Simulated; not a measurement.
# Bi4Th2, r2SCAN: a self-consistent calculation at fixed positions

Program: an electronic-structure code (development build), plane waves with its own PAW datasets. The cell is strained, with displaced atoms. It was generated, and needn't be a real material.

## Input

Lengths are in Å, energies in eV and positions fractional. Keys for the starting density, mixing and convergence are left out.

```yaml
crystal:
  lattice:
    - [4.471655, 0.089062, 0.011189]
    - [0.089062, 4.510638, 0.089722]
    - [0.023161, 0.185716, 9.304265]
  atoms:
    - { symbol: Bi, position: [0.022678, 0.020713, 0.007487] }
    - { symbol: Bi, position: [0.492427, 0.507552, 0.998236] }
    - { symbol: Bi, position: [0.510309, 0.993825, 0.627509] }
    - { symbol: Bi, position: [0.999513, 0.501538, 0.358024] }
    - { symbol: Th, position: [0.472939, 0.021107, 0.27211] }
    - { symbol: Th, position: [0.997506, 0.473469, 0.721062] }
kpoints:
  mp_grid: { grid: [4, 4, 2], shift: [0.0, 0.0, 0.0] }
magnetization:
  spin_polarized: false
scf:
  occupations: { method: fermi_dirac, width: 0.0212 }
  lower_state_search: "off"
hamiltonian:
  pseudopotentials: { kind: paw }
  xc: r2scan
basis:
  ecutwfc: 500
```

## Result

- Free energy: -76137.0041 eV per cell, -12689.5007 eV per atom (its zero depends on the PAW datasets)
- Energy extrapolated to zero smearing: -76137.0008 eV per cell
- Valence electrons: 84
- k-points at the start of the run: 20
- Spin: not polarised

Electrons near each atom are the smooth valence density's integral over a sphere (radii in Å: Bi 1.40, Th 1.40). The spheres may overlap, only waves up to 11 Å⁻¹ are summed, and the values aren't ionic charges.

| Atom | Electrons |
|---|---|
| Bi 1 | 12.98 |
| Bi 2 | 12.97 |
| Bi 3 | 13.05 |
| Bi 4 | 13.06 |
| Th 5 | 8.51 |
| Th 6 | 8.46 |

Long-wave Fourier components of the smooth valence density, as the integral over the cell of the density times exp(-iG·r), in electrons:

| h k l | d, Å | Re | Im |
|---|---|---|---|
| 0 0 1 | 9.299 | 5.94 | -1.41 |
| 0 0 2 | 4.649 | 6.06 | -1.63 |
| 0 1 0 | 4.505 | -0.02 | -2.45 |
| 1 0 0 | 4.469 | -0.01 | -2.38 |
| 0 1 1 | 4.119 | -0.62 | 2.08 |
| 1 0 1 | 4.034 | -1.34 | -6.52 |
| 1 0 -1 | 4.022 | 1.96 | 1.93 |
| 0 1 -1 | 3.993 | -0.44 | -4.04 |
| 0 1 2 | 3.302 | 1.37 | -15.0 |
| 1 1 0 | 3.237 | -8.95 | -3.00 |
| 1 0 2 | 3.228 | -0.95 | 12.3 |
| 1 0 -2 | 3.216 | -2.22 | -14.2 |
| 0 1 -2 | 3.173 | 1.23 | 15.6 |
| 1 -1 0 | 3.112 | -7.71 | 0.83 |

This state isn't known to be the ground state.
